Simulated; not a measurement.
# SeNd, a composed functional: a self-consistent calculation at fixed positions

Program: an electronic-structure code (development build), plane waves with its own PAW datasets. The cell is a known structure type with other elements put in, at an estimated volume. It was generated, and needn't be a real material.

## Input

Lengths are in Å, energies in eV and positions fractional. Keys for the starting density, mixing and convergence are left out.

```yaml
crystal:
  lattice:
    - [0.0, 2.985078, 2.985078]
    - [2.985078, 0.0, 2.985078]
    - [2.985078, 2.985078, 0.0]
  atoms:
    - { symbol: Se, position: [0.5, 0.5, 0.5] }
    - { symbol: Nd, position: [0.0, 0.0, 0.0], spin: 3.0 }
kpoints:
  mp_grid: { grid: [3, 3, 3], shift: [0, 0, 0] }
magnetization:
  spin_polarized: true
scf:
  occupations: { method: cold, width: 0.1073 }
hamiltonian:
  pseudopotentials: { kind: paw }
  xc:
    exchange: pbe
    correlation: pbe
    exx: { coeff: 0.322, omega: 0.337 }
basis:
  ecutwfc: 420
```

## Result

The hybrid ran on the mesh above. Its free energy and density were then corrected to a 5×5×5 mesh, by adding the change that a PBE run showed between the two meshes.

- Free energy: -12809.9023 eV per cell, -6404.9512 eV per atom (its zero depends on the PAW datasets)
- Valence electrons: 30
- Spin: collinear
- Total spin moment of the cell: about 3.6 μB

Electrons near each atom are the smooth valence density's integral over a sphere (radii in Å: Se 1.40, Nd 1.40). The spheres may overlap, only waves up to 11 Å⁻¹ are summed, and the values aren't ionic charges. The spin moments are the program's own, from other spheres that don't overlap.

| Atom | Electrons | Spin moment, μB |
|---|---|---|
| Se 1 | 15.25 | -0.02 |
| Nd 2 | 11.44 | 3.22 |

Long-wave Fourier components of the smooth valence density, as its integral over the cell times exp(-iG·r), in electrons:

| h k l | d, Å | Re | Im |
|---|---|---|---|
| 1 1 1 | 3.447 | -4.28 | 0.00 |
| 0 1 0 | 3.447 | -4.28 | 0.00 |
| 1 0 0 | 3.447 | -4.25 | 0.00 |
| 0 0 1 | 3.447 | -4.28 | 0.00 |
| 0 1 1 | 2.985 | 17.3 | 0.00 |
| 1 0 1 | 2.985 | 17.3 | 0.00 |
| 1 1 0 | 2.985 | 17.3 | 0.00 |
| 0 1 -1 | 2.111 | 11.8 | 0.00 |
| 1 0 -1 | 2.111 | 11.8 | 0.00 |
| 1 1 2 | 2.111 | 11.8 | 0.00 |
| 1 2 1 | 2.111 | 11.8 | 0.00 |
| 1 -1 0 | 2.111 | 11.8 | 0.00 |
| 2 1 1 | 2.111 | 11.8 | 0.00 |
| 0 1 2 | 1.800 | -4.55 | 0.00 |

This state isn't known to be the ground state. An open f shell has many self-consistent states, and a run often ends in a higher one.
